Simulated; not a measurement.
# S4Pt2Rb4, PBE: a self-consistent calculation at fixed positions

Program: an electronic-structure code (development build), plane waves with its own PAW datasets. The cell is disordered. It was generated, and needn't be a real material.

## Input

Lengths are in Å, energies in eV and positions fractional. Keys for the starting density, mixing and convergence are left out.

```yaml
crystal:
  lattice:
    - [5.66257, -2.081099, 0.704347]
    - [5.168116, 5.180483, -0.394788]
    - [-0.229133, 0.554039, 6.980319]
  atoms:
    - { symbol: S, position: [0.749175, 0.899872, 0.769722] }
    - { symbol: S, position: [0.153294, 0.35656, 0.18397] }
    - { symbol: S, position: [0.515577, 0.663393, 0.86959] }
    - { symbol: S, position: [0.77097, 0.525833, 0.580117] }
    - { symbol: Pt, position: [0.930913, 0.151817, 0.59011] }
    - { symbol: Pt, position: [0.58917, 0.411197, 0.161937] }
    - { symbol: Rb, position: [0.368973, 0.323832, 0.787412] }
    - { symbol: Rb, position: [0.492742, 0.984465, 0.36866] }
    - { symbol: Rb, position: [0.127887, 0.697041, 0.432255] }
    - { symbol: Rb, position: [0.059333, 0.018342, 0.015428] }
kpoints:
  mp_grid: { grid: [3, 3, 3], shift: [0.0, 0.0, 0.0] }
magnetization:
  spin_polarized: false
scf:
  occupations: { method: fermi_dirac }
  lower_state_search: "off"
hamiltonian:
  pseudopotentials: { kind: paw }
  xc: pbe
basis:
  ecutwfc: 420
```

## Result

- Free energy: -41723.8119 eV per cell, -4172.3812 eV per atom (its zero depends on the PAW datasets)
- Energy extrapolated to zero smearing: -41723.7253 eV per cell
- Valence electrons: 96
- k-points at the start of the run: 14
- Spin: not polarised

Electrons near each atom are the smooth valence density's integral over a sphere (radii in Å: S 1.32, Pt 1.40, Rb 1.40). The spheres may overlap, only waves up to 11 Å⁻¹ are summed, and the values aren't ionic charges.

| Atom | Electrons |
|---|---|
| S 1 | 5.14 |
| S 2 | 5.15 |
| S 3 | 5.09 |
| S 4 | 5.08 |
| Pt 5 | 16.76 |
| Pt 6 | 16.64 |
| Rb 7 | 7.54 |
| Rb 8 | 7.49 |
| Rb 9 | 7.54 |
| Rb 10 | 7.54 |

Long-wave Fourier components of the smooth valence density, as the integral over the cell of the density times exp(-iG·r), in electrons:

| h k l | d, Å | Re | Im |
|---|---|---|---|
| 0 0 1 | 6.986 | -6.06 | -0.42 |
| 0 1 0 | 6.679 | -2.13 | -17.5 |
| 1 0 0 | 5.528 | -0.72 | 7.85 |
| 1 1 0 | 5.515 | 21.7 | -3.86 |
| 0 1 -1 | 4.950 | -8.32 | -11.8 |
| 0 1 1 | 4.714 | -9.69 | 9.40 |
| 1 0 1 | 4.497 | -19.0 | 6.02 |
| 1 1 1 | 4.398 | 4.53 | -1.04 |
| 1 1 -1 | 4.262 | 2.59 | 4.18 |
| 1 0 -1 | 4.189 | -10.1 | -14.3 |
| 1 -1 0 | 3.594 | 13.0 | 1.96 |
| 1 2 0 | 3.584 | -7.85 | -13.7 |
| 0 0 2 | 3.493 | -0.77 | -13.3 |
| 0 2 0 | 3.340 | 5.68 | 2.22 |

This state isn't known to be the ground state.
